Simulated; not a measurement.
# Sn2ZnNa6, a composed functional: a self-consistent calculation at fixed positions

Program: an electronic-structure code (development build), plane waves with its own PAW datasets. The cell is strained, with displaced atoms. It was generated, and needn't be a real material.

## Input

Lengths are in Å, energies in eV and positions fractional. Keys for the starting density, mixing and convergence are left out.

```yaml
crystal:
  lattice:
    - [0.058477, 5.7237, 0.085042]
    - [5.056209, -2.808018, -0.060623]
    - [1.353135, -0.129342, -9.128904]
  atoms:
    - { symbol: Sn, position: [0.157109, 0.289322, 0.757268] }
    - { symbol: Sn, position: [0.843166, 0.747486, 0.242676] }
    - { symbol: Zn, position: [0.994682, 0.025544, 0.018646] }
    - { symbol: Na, position: [0.482289, 0.938317, 0.7308] }
    - { symbol: Na, position: [0.548495, 0.004571, 0.288679] }
    - { symbol: Na, position: [0.330485, 0.574687, 0.074928] }
    - { symbol: Na, position: [0.736586, 0.429283, 0.92474] }
    - { symbol: Na, position: [0.205189, 0.346097, 0.388003] }
    - { symbol: Na, position: [0.823085, 0.665597, 0.597418] }
kpoints:
  mp_grid: { grid: [4, 4, 2], shift: [0.5, 0.5, 0.5] }
magnetization:
  spin_polarized: false
scf:
  occupations: { method: gaussian, width: 0.019 }
  lower_state_search: "off"
hamiltonian:
  pseudopotentials: { kind: paw }
  xc:
    exchange: { pbe: { weight: 1.0, kappa: 1.102, mu: 0.1369 } }
    correlation: lyp
basis:
  ecutwfc: 420
```

## Result

- Free energy: -24050.6273 eV per cell, -2672.2919 eV per atom (its zero depends on the PAW datasets)
- Energy extrapolated to zero smearing: -24050.6273 eV per cell
- Valence electrons: 94
- k-points at the start of the run: 16
- Spin: not polarised

Electrons near each atom are the smooth valence density's integral over a sphere (radii in Å: Sn 1.40, Zn 1.40, Na 1.40). The spheres may overlap, only waves up to 11 Å⁻¹ are summed, and the values aren't ionic charges.

| Atom | Electrons |
|---|---|
| Sn 1 | 12.27 |
| Sn 2 | 12.39 |
| Zn 3 | 11.35 |
| Na 4 | 8.24 |
| Na 5 | 8.29 |
| Na 6 | 8.29 |
| Na 7 | 8.25 |
| Na 8 | 8.22 |
| Na 9 | 8.22 |

Long-wave Fourier components of the smooth valence density, as its integral over the cell times exp(-iG·r), in electrons:

| h k l | d, Å | Re | Im |
|---|---|---|---|
| 0 0 1 | 9.121 | 11.2 | -1.72 |
| 0 1 0 | 5.027 | -0.15 | 1.91 |
| 1 0 0 | 5.027 | 9.04 | 2.27 |
| 1 -1 0 | 4.919 | 18.9 | 8.19 |
| 0 1 1 | 4.713 | 15.1 | -5.93 |
| 0 0 2 | 4.560 | -13.4 | -0.24 |
| 1 -1 -1 | 4.523 | 3.79 | 7.46 |
| 1 0 1 | 4.495 | 11.0 | 0.97 |
| 1 0 -1 | 4.315 | -1.01 | 0.39 |
| 1 -1 1 | 4.159 | 4.27 | -2.55 |
| 0 1 -1 | 4.146 | -11.3 | 1.09 |
| 0 1 2 | 3.663 | 7.97 | -4.22 |
| 1 -1 -2 | 3.525 | 9.25 | 0.94 |
| 1 0 2 | 3.462 | 12.7 | -1.60 |

This state isn't known to be the ground state.
